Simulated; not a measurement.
# CdTe, r2SCAN +U with spin-orbit coupling: a self-consistent calculation at fixed positions

Program: an electronic-structure code (development build), plane waves with its own PAW datasets. The cell is strained, with displaced atoms. It was generated, and needn't be a real material.

## Input

Lengths are in Å, energies in eV and positions fractional. Keys for the starting density, mixing and convergence are left out.

```yaml
crystal:
  lattice:
    - [-0.031995, 3.146518, 3.14531]
    - [3.183583, -0.044013, 3.157328]
    - [3.113807, 3.08876, 0.025763]
  atoms:
    - { symbol: Cd, position: [0.044459, 0.978608, 0.981648] }
    - { symbol: Te, position: [0.242907, 0.191275, 0.27528] }
kpoints:
  mp_grid: { grid: [5, 5, 5], shift: [0.5, 0.5, 0.5] }
magnetization:
  noncollinear: true
  spin_orbit: true
scf:
  occupations: { method: fermi_dirac }
hamiltonian:
  pseudopotentials: { kind: paw_fr }
  xc: r2scan
  hubbard:
    projectors: all-electron-ortho-atomic
    sites: [{ species: Cd, l: d, u_eff: 3.2 }]
basis:
  ecutwfc: 500
```

## Result

- Free energy: -15244.1397 eV per cell, -7622.0699 eV per atom (its zero depends on the PAW datasets)
- Energy extrapolated to zero smearing: -15244.1397 eV per cell
- Valence electrons: 36
- k-points at the start of the run: 63
- Spin: spinor wavefunctions, with every site's spin moment under 0.01 μB

Electrons near each atom are the smooth valence density's integral over a sphere (radii in Å: Cd 1.40, Te 1.40). The spheres may overlap, only waves up to 11 Å⁻¹ are summed, and the values aren't ionic charges.

| Atom | Electrons |
|---|---|
| Cd 1 | 18.90 |
| Te 2 | 14.33 |

Eigenvalues of the Hubbard occupation matrices (spin and orbital together):

- Cd 1 4d: 1.00 1.00 1.00 1.00 1.00 1.00 1.00 1.00 1.00 1.00

Long-wave Fourier components of the smooth valence density, as its integral over the cell times exp(-iG·r), in electrons:

| h k l | d, Å | Re | Im |
|---|---|---|---|
| 0 1 0 | 3.682 | 18.9 | -8.27 |
| 1 0 0 | 3.664 | 15.0 | -15.1 |
| 1 1 1 | 3.615 | 12.2 | 10.1 |
| 0 0 1 | 3.575 | 13.1 | -8.98 |
| 0 1 1 | 3.163 | 3.85 | 1.38 |
| 1 0 1 | 3.138 | 3.94 | -1.14 |
| 1 1 0 | 3.138 | 4.75 | -5.95 |
| 1 -1 0 | 2.265 | 16.4 | -6.52 |
| 1 2 1 | 2.241 | 16.1 | 5.10 |
| 2 1 1 | 2.224 | 16.5 | -1.20 |
| 1 0 -1 | 2.215 | 16.3 | -2.67 |
| 0 1 -1 | 2.214 | 16.3 | 3.59 |
| 1 1 2 | 2.193 | 16.9 | 1.52 |
| 0 2 1 | 1.927 | 5.10 | 8.01 |

This state isn't known to be the ground state.
